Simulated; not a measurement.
# Co8Sb7S8, r2SCAN: a self-consistent calculation at fixed positions

Program: an electronic-structure code (development build), plane waves with its own PAW datasets. The cell is a crystal's, with a point defect. It was generated, and needn't be a real material.

## Input

Lengths are in Å, energies in eV and positions fractional. Keys for the starting density, mixing and convergence are left out.

```yaml
crystal:
  lattice:
    - [9.660185, 0.080048, -0.030415]
    - [0.036805, 5.759556, 3.522253]
    - [-0.059325, -5.777695, 3.551673]
  atoms:
    - { symbol: Co, position: [0.143382, 0.982094, 0.984835] }
    - { symbol: Co, position: [0.129896, 0.505223, 0.484017] }
    - { symbol: Co, position: [0.635469, 0.986712, 0.989121] }
    - { symbol: Co, position: [0.627315, 0.503725, 0.511934] }
    - { symbol: Co, position: [0.36048, 0.485169, 0.993933] }
    - { symbol: Co, position: [0.36148, 0.002688, 0.503075] }
    - { symbol: Co, position: [0.853784, 0.504368, 0.003813] }
    - { symbol: Co, position: [0.863223, 0.00917, 0.519264] }
    - { symbol: Sb, position: [0.01607, 0.685835, 0.306092] }
    - { symbol: Sb, position: [0.022063, 0.19054, 0.791432] }
    - { symbol: Sb, position: [0.520362, 0.690843, 0.310288] }
    - { symbol: Sb, position: [0.52399, 0.188015, 0.819812] }
    - { symbol: Sb, position: [0.478684, 0.702611, 0.817643] }
    - { symbol: Sb, position: [0.986232, 0.189324, 0.312987] }
    - { symbol: Sb, position: [0.981171, 0.68978, 0.805531] }
    - { symbol: S, position: [0.221519, 0.818074, 0.180093] }
    - { symbol: S, position: [0.223778, 0.30012, 0.672173] }
    - { symbol: S, position: [0.724718, 0.808182, 0.191195] }
    - { symbol: S, position: [0.731345, 0.318184, 0.677483] }
    - { symbol: S, position: [0.262328, 0.321321, 0.199029] }
    - { symbol: S, position: [0.275108, 0.818653, 0.678413] }
    - { symbol: S, position: [0.767768, 0.294071, 0.173055] }
    - { symbol: S, position: [0.769866, 0.82904, 0.713429] }
kpoints:
  mp_grid: { grid: [2, 3, 3], shift: [0.0, 0.5, 0.0] }
magnetization:
  spin_polarized: false
scf:
  occupations: { method: fermi_dirac }
  lower_state_search: "off"
hamiltonian:
  pseudopotentials: { kind: paw }
  xc: r2scan
basis:
  ecutwfc: 500
```

## Result

- Free energy: -93796.6526 eV per cell, -4078.1153 eV per atom (its zero depends on the PAW datasets)
- Energy extrapolated to zero smearing: -93796.5181 eV per cell
- Valence electrons: 289
- k-points at the start of the run: 10
- Spin: not polarised

Electrons near each atom are the smooth valence density's integral over a sphere (radii in Å: Co 1.39, Sb 1.40, S 1.32). The spheres may overlap, only waves up to 11 Å⁻¹ are summed, and the values aren't ionic charges.

| Atom | Electrons |
|---|---|
| Co 1 | 17.24 |
| Co 2 | 17.40 |
| Co 3 | 17.33 |
| Co 4 | 16.88 |
| Co 5 | 17.04 |
| Co 6 | 17.01 |
| Co 7 | 17.19 |
| Co 8 | 17.28 |
| Sb 9 | 13.35 |
| Sb 10 | 13.40 |
| Sb 11 | 13.31 |
| Sb 12 | 13.29 |
| Sb 13 | 13.40 |
| Sb 14 | 13.27 |
| Sb 15 | 13.35 |
| S 16 | 5.50 |
| S 17 | 5.54 |
| S 18 | 5.52 |
| S 19 | 5.52 |
| S 20 | 5.40 |
| S 21 | 5.53 |
| S 22 | 5.43 |
| S 23 | 5.56 |

Long-wave Fourier components of the smooth valence density, as its integral over the cell times exp(-iG·r), in electrons:

| h k l | d, Å | Re | Im |
|---|---|---|---|
| 1 0 0 | 9.659 | 13.2 | 1.17 |
| 0 0 1 | 6.044 | 4.44 | 16.4 |
| 0 1 0 | 6.017 | -2.88 | 13.5 |
| 0 1 -1 | 5.768 | -8.78 | -10.6 |
| 1 0 -1 | 5.156 | -6.57 | 12.8 |
| 1 1 0 | 5.115 | 3.84 | -11.3 |
| 1 -1 0 | 5.099 | 2.69 | 10.9 |
| 1 0 1 | 5.091 | -9.20 | -10.2 |
| 1 1 -1 | 4.989 | 3.96 | 8.27 |
| 1 -1 1 | 4.916 | 8.78 | -8.55 |
| 2 0 0 | 4.830 | 28.9 | -5.92 |
| 2 0 -1 | 3.799 | 0.84 | -7.58 |
| 2 1 0 | 3.772 | -4.81 | 9.84 |
| 2 -1 0 | 3.760 | -6.69 | -10.5 |

This state isn't known to be the ground state.
